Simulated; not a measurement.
# Mn2O6Y2, PBE: a self-consistent calculation at fixed positions

Program: an electronic-structure code (development build), plane waves with its own PAW datasets. The cell is a known structure type with other elements put in, at an estimated volume. It was generated, and needn't be a real material.

## Input

Lengths are in Å, energies in eV and positions fractional. Keys for the starting density, mixing and convergence are left out.

```yaml
crystal:
  lattice:
    - [0.0, 4.08654874, 4.08654874]
    - [4.08654874, 0.0, 4.08654874]
    - [4.08654874, 4.08654874, 0.0]
  atoms:
    - { symbol: Mn, position: [0.0, 0.0, 0.0], spin: 4.0 }
    - { symbol: Mn, position: [0.5, 0.5, 0.5], spin: 4.0 }
    - { symbol: O, position: [0.75, 0.25, 0.25] }
    - { symbol: O, position: [0.25, 0.75, 0.75] }
    - { symbol: O, position: [0.25, 0.75, 0.25] }
    - { symbol: O, position: [0.75, 0.25, 0.75] }
    - { symbol: O, position: [0.25, 0.25, 0.75] }
    - { symbol: O, position: [0.75, 0.75, 0.25] }
    - { symbol: "Y", position: [0.25, 0.25, 0.25] }
    - { symbol: "Y", position: [0.75, 0.75, 0.75] }
kpoints:
  mp_grid: { grid: [4, 4, 4], shift: [0.0, 0.0, 0.0] }
magnetization:
  spin_polarized: true
scf:
  occupations: { method: fermi_dirac }
hamiltonian:
  pseudopotentials: { kind: paw }
  xc: pbe
basis:
  ecutwfc: 420
```

## Result

- Free energy: -18906.5895 eV per cell, -1890.6590 eV per atom (its zero depends on the PAW datasets)
- Energy extrapolated to zero smearing: -18906.5555 eV per cell
- Valence electrons: 88
- k-points at the start of the run: 8
- Spin: collinear
- Total spin moment of the cell: about 8.0 μB

Electrons near each atom are the smooth valence density's integral over a sphere (radii in Å: Mn 1.40, O 0.95, Y 1.40). The spheres may overlap, only waves up to 11 Å⁻¹ are summed, and the values aren't ionic charges. The spin moments are the program's own, from other spheres that don't overlap.

| Atom | Electrons | Spin moment, μB |
|---|---|---|
| Mn 1 | 14.74 | 3.36 |
| Mn 2 | 14.74 | 3.36 |
| O 3 | 5.60 | 0.04 |
| O 4 | 5.60 | 0.04 |
| O 5 | 5.60 | 0.04 |
| O 6 | 5.60 | 0.04 |
| O 7 | 5.60 | 0.04 |
| O 8 | 5.60 | 0.04 |
| Y 9 | 8.43 | 0.02 |
| Y 10 | 8.43 | 0.02 |

Long-wave Fourier components of the smooth valence density, as the integral over the cell of the density times exp(-iG·r), in electrons:

| h k l | d, Å | Re | Im |
|---|---|---|---|
| 0 1 1 | 4.087 | 20.7 | 0.00 |
| 1 0 1 | 4.087 | 20.7 | 0.00 |
| 1 1 0 | 4.087 | 20.7 | 0.00 |
| 0 1 -1 | 2.890 | 21.1 | 0.00 |
| 1 0 -1 | 2.890 | 21.1 | 0.00 |
| 1 1 2 | 2.890 | 21.1 | 0.00 |
| 1 2 1 | 2.890 | 21.1 | 0.00 |
| 1 -1 0 | 2.890 | 21.1 | 0.00 |
| 2 1 1 | 2.890 | 21.1 | 0.00 |
| 0 0 2 | 2.359 | -12.2 | 0.00 |
| 0 2 0 | 2.359 | -12.2 | 0.00 |
| 2 0 0 | 2.359 | -12.2 | 0.00 |
| 2 2 2 | 2.359 | -12.2 | 0.00 |
| 0 2 2 | 2.043 | 39.7 | 0.00 |

This state isn't known to be the ground state.
